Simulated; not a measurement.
# Ni2O4Ag4, r2SCAN: a self-consistent calculation at fixed positions

Program: an electronic-structure code (development build), plane waves with its own PAW datasets. The cell matches entry 1509682 of the Crystallography Open Database, at 0.983 times its volume per atom.

## Input

Lengths are in Å, energies in eV and positions fractional. Keys for the starting density, mixing and convergence are left out.

```yaml
crystal:
  lattice:
    - [5.01923011, 2.89782797, 0.0]
    - [2.50961506, -1.44891398, 0.0]
    - [1.67308333, 0.0, -7.98351655]
  atoms:
    - { symbol: Ni, position: [0.0, 0.0, 0.0], spin: 2.0 }
    - { symbol: Ni, position: [0.5, 0.0, 0.0], spin: -2.0 }
    - { symbol: O, position: [0.1947, 0.3894, 0.8733] }
    - { symbol: O, position: [0.6947, 0.3894, 0.8733] }
    - { symbol: O, position: [0.3053, 0.6106, 0.1267] }
    - { symbol: O, position: [0.8053, 0.6106, 0.1267] }
    - { symbol: Ag, position: [0.39555, 0.7911, 0.64113] }
    - { symbol: Ag, position: [0.89555, 0.7911, 0.64113] }
    - { symbol: Ag, position: [0.10445, 0.2089, 0.35887] }
    - { symbol: Ag, position: [0.60445, 0.2089, 0.35887] }
kpoints:
  mp_grid: { grid: [4, 7, 3], shift: [0.5, 0.0, 0.5] }
magnetization:
  spin_polarized: true
scf:
  occupations: { method: fermi_dirac, width: 0.0183 }
hamiltonian:
  pseudopotentials: { kind: paw }
  xc: r2scan
basis:
  ecutwfc: 500
```

## Result

- Free energy: -44376.2909 eV per cell, -4437.6291 eV per atom (its zero depends on the PAW datasets)
- Energy extrapolated to zero smearing: -44376.2899 eV per cell
- Valence electrons: 136
- k-points at the start of the run: 42
- Spin: collinear
- Total spin moment of the cell: about 0.0 μB

Electrons near each atom are the smooth valence density's integral over a sphere (radii in Å: Ni 1.38, O 0.95, Ag 1.40). The spheres may overlap, only waves up to 11 Å⁻¹ are summed, and the values aren't ionic charges. The spin moments are the program's own, from other spheres that don't overlap.

| Atom | Electrons | Spin moment, μB |
|---|---|---|
| Ni 1 | 18.42 | 0.97 |
| Ni 2 | 18.42 | -0.97 |
| O 3 | 5.68 | 0.04 |
| O 4 | 5.68 | -0.04 |
| O 5 | 5.68 | -0.04 |
| O 6 | 5.68 | 0.04 |
| Ag 7 | 18.09 | -0.01 |
| Ag 8 | 18.09 | 0.01 |
| Ag 9 | 18.09 | 0.01 |
| Ag 10 | 18.09 | -0.01 |

Long-wave Fourier components of the smooth valence density, as the integral over the cell of the density times exp(-iG·r), in electrons:

| h k l | d, Å | Re | Im |
|---|---|---|---|
| 0 0 1 | 7.984 | 5.38 | 0.00 |
| 0 0 2 | 3.992 | 17.9 | 0.00 |
| 0 0 3 | 2.661 | 53.9 | 0.00 |
| 2 1 1 | 2.496 | 22.8 | 0.00 |
| 0 1 0 | 2.496 | 23.6 | 0.00 |
| 2 0 0 | 2.496 | 23.7 | 0.00 |
| 2 1 0 | 2.456 | -10.2 | 0.00 |
| 0 1 1 | 2.456 | -15.9 | 0.00 |
| 2 0 1 | 2.456 | -15.9 | 0.00 |
| 2 1 2 | 2.314 | 35.5 | 0.00 |
| 0 1 -1 | 2.314 | 32.5 | 0.00 |
| 2 0 -1 | 2.314 | 32.5 | 0.00 |
| 2 1 -1 | 2.223 | 69.9 | 0.00 |
| 0 1 2 | 2.223 | 66.2 | 0.00 |

This state isn't known to be the ground state.
